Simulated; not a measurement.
# Cu4O4Cd2Se4, PBE: a self-consistent calculation at fixed positions

Program: an electronic-structure code (development build), plane waves with its own PAW datasets. The cell is a crystal's, with a point defect. It was generated, and needn't be a real material.

## Input

Lengths are in Å, energies in eV and positions fractional. Keys for the starting density, mixing and convergence are left out.

```yaml
crystal:
  lattice:
    - [3.744479, -0.049739, -0.028465]
    - [-0.049739, 3.633914, 0.001413]
    - [-0.130952, 0.0065, 17.056367]
  atoms:
    - { symbol: Cu, position: [0.498398, 0.983947, 0.184204] }
    - { symbol: O, position: [0.461132, 0.994654, 0.680649] }
    - { symbol: Cu, position: [0.987274, 0.483511, 0.313914] }
    - { symbol: Cu, position: [0.027064, 0.492252, 0.806223] }
    - { symbol: O, position: [0.985714, 0.003273, 0.236105] }
    - { symbol: Cu, position: [0.525112, 0.481636, 0.747931] }
    - { symbol: O, position: [0.490358, 0.47577, 0.251828] }
    - { symbol: O, position: [0.001672, 0.975853, 0.74697] }
    - { symbol: Cd, position: [0.021798, 0.998302, 0.000627] }
    - { symbol: Cd, position: [0.53353, 0.52975, 0.505652] }
    - { symbol: Se, position: [0.963531, 0.512551, 0.586995] }
    - { symbol: Se, position: [0.971631, 0.503841, 0.096754] }
    - { symbol: Se, position: [0.528001, 0.96651, 0.902713] }
    - { symbol: Se, position: [0.471272, 0.000848, 0.394713] }
kpoints:
  mp_grid: { grid: [5, 5, 1], shift: [0.0, 0.5, 0.0] }
magnetization:
  spin_polarized: false
scf:
  occupations: { method: cold, width: 0.1021 }
  lower_state_search: "off"
hamiltonian:
  pseudopotentials: { kind: paw }
  xc: pbe
total_charge: -1
basis:
  ecutwfc: 420
```

## Result

- Free energy: -67130.3575 eV per cell, -4795.0255 eV per atom (its zero depends on the PAW datasets)
- Energy extrapolated to zero smearing: -67130.3603 eV per cell
- Valence electrons: 205
- k-points at the start of the run: 13
- Spin: not polarised

Electrons near each atom are the smooth valence density's integral over a sphere (radii in Å: Cu 1.40, O 0.95, Cd 1.40, Se 1.40). The spheres may overlap, only waves up to 11 Å⁻¹ are summed, and the values aren't ionic charges.

| Atom | Electrons |
|---|---|
| Cu 1 | 18.40 |
| O 2 | 5.33 |
| Cu 3 | 18.22 |
| Cu 4 | 18.87 |
| O 5 | 5.48 |
| Cu 6 | 18.77 |
| O 7 | 5.48 |
| O 8 | 5.41 |
| Cd 9 | 19.10 |
| Cd 10 | 19.29 |
| Se 11 | 15.32 |
| Se 12 | 15.10 |
| Se 13 | 15.10 |
| Se 14 | 14.93 |

Long-wave Fourier components of the smooth valence density, as its integral over the cell times exp(-iG·r), in electrons:

| h k l | d, Å | Re | Im |
|---|---|---|---|
| 0 0 1 | 17.055 | 4.24 | 0.57 |
| 0 0 2 | 8.527 | -19.5 | 5.30 |
| 0 0 3 | 5.685 | -10.7 | -7.27 |
| 0 0 4 | 4.264 | 24.6 | -15.5 |
| 1 0 0 | 3.743 | 0.14 | 5.87 |
| 1 0 -1 | 3.668 | 25.1 | -2.06 |
| 1 0 1 | 3.644 | 23.8 | -4.52 |
| 0 1 0 | 3.633 | -21.5 | 4.12 |
| 0 1 1 | 3.554 | 34.1 | -21.5 |
| 0 1 -1 | 3.553 | 36.4 | 21.2 |
| 1 0 -2 | 3.447 | -0.13 | 10.3 |
| 0 0 5 | 3.411 | 10.3 | 27.6 |
| 1 0 2 | 3.408 | 9.04 | -4.82 |
| 0 1 2 | 3.343 | 18.9 | 14.5 |

This state isn't known to be the ground state.
